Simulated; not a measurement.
# Zn4P5Ca4AsCu2, r2SCAN: a self-consistent calculation at fixed positions

Program: an electronic-structure code (development build), plane waves with its own PAW datasets. The cell is a crystal's, with a point defect. It was generated, and needn't be a real material.

## Input

Lengths are in Å, energies in eV and positions fractional. Keys for the starting density, mixing and convergence are left out.

```yaml
crystal:
  lattice:
    - [2.048861, 3.465622, 0.019465]
    - [-2.012876, 3.444847, -0.049968]
    - [0.368198, -0.093388, 21.422264]
  atoms:
    - { symbol: Zn, position: [0.366303, 0.282823, 0.542598] }
    - { symbol: Zn, position: [0.689364, 0.642203, 0.037157] }
    - { symbol: Zn, position: [0.362177, 0.362083, 0.953175] }
    - { symbol: Zn, position: [0.705712, 0.6962, 0.459472] }
    - { symbol: P, position: [0.315609, 0.33779, 0.745345] }
    - { symbol: P, position: [0.668382, 0.655326, 0.233497] }
    - { symbol: Ca, position: [0.99101, 0.974258, 0.652966] }
    - { symbol: Ca, position: [0.063767, 0.929585, 0.156602] }
    - { symbol: Ca, position: [0.026396, 0.00247, 0.839992] }
    - { symbol: Ca, position: [0.026627, 0.945582, 0.334907] }
    - { symbol: P, position: [0.284981, 0.341166, 0.078343] }
    - { symbol: P, position: [0.68223, 0.684516, 0.563564] }
    - { symbol: P, position: [0.331222, 0.297048, 0.417923] }
    - { symbol: As, position: [0.660159, 0.669031, 0.927552] }
    - { symbol: Cu, position: [0.338055, 0.360274, 0.249672] }
    - { symbol: Cu, position: [0.696701, 0.640334, 0.746053] }
kpoints:
  mp_grid: { grid: [5, 5, 1], shift: [0.0, 0.5, 0.5] }
magnetization:
  spin_polarized: false
scf:
  occupations: { method: fermi_dirac }
  lower_state_search: "off"
hamiltonian:
  pseudopotentials: { kind: paw }
  xc: r2scan
basis:
  ecutwfc: 500
```

## Result

- Free energy: -42524.2830 eV per cell, -2657.7677 eV per atom (its zero depends on the PAW datasets)
- Energy extrapolated to zero smearing: -42524.2697 eV per cell
- Valence electrons: 166
- k-points at the start of the run: 13
- Spin: not polarised

Electrons near each atom are the smooth valence density's integral over a sphere (radii in Å: Zn 1.40, P 1.39, Ca 1.40, As 1.40, Cu 1.40). The spheres may overlap, only waves up to 11 Å⁻¹ are summed, and the values aren't ionic charges.

| Atom | Electrons |
|---|---|
| Zn 1 | 11.52 |
| Zn 2 | 11.44 |
| Zn 3 | 11.56 |
| Zn 4 | 11.54 |
| P 5 | 4.76 |
| P 6 | 4.77 |
| Ca 7 | 8.45 |
| Ca 8 | 8.60 |
| Ca 9 | 8.46 |
| Ca 10 | 8.48 |
| P 11 | 4.67 |
| P 12 | 4.90 |
| P 13 | 4.63 |
| As 14 | 14.55 |
| Cu 15 | 18.82 |
| Cu 16 | 18.84 |

Long-wave Fourier components of the smooth valence density, as its integral over the cell times exp(-iG·r), in electrons:

| h k l | d, Å | Re | Im |
|---|---|---|---|
| 0 0 1 | 21.412 | 8.89 | 4.24 |
| 0 0 2 | 10.706 | -4.56 | 6.17 |
| 0 0 3 | 7.137 | 1.59 | 11.9 |
| 0 0 4 | 5.353 | 35.0 | 11.6 |
| 0 0 5 | 4.282 | -7.72 | 9.04 |
| 0 0 6 | 3.569 | -29.0 | 1.50 |
| 1 0 0 | 3.517 | -17.5 | 7.67 |
| 0 1 0 | 3.484 | -23.2 | 13.2 |
| 1 0 1 | 3.484 | -29.8 | 3.48 |
| 0 1 -1 | 3.458 | 4.66 | 8.37 |
| 1 0 -1 | 3.456 | 20.4 | 4.65 |
| 1 1 0 | 3.455 | -19.6 | -2.15 |
| 0 1 1 | 3.421 | -26.4 | 5.89 |
| 1 1 -1 | 3.416 | -20.1 | -5.80 |

This state isn't known to be the ground state.
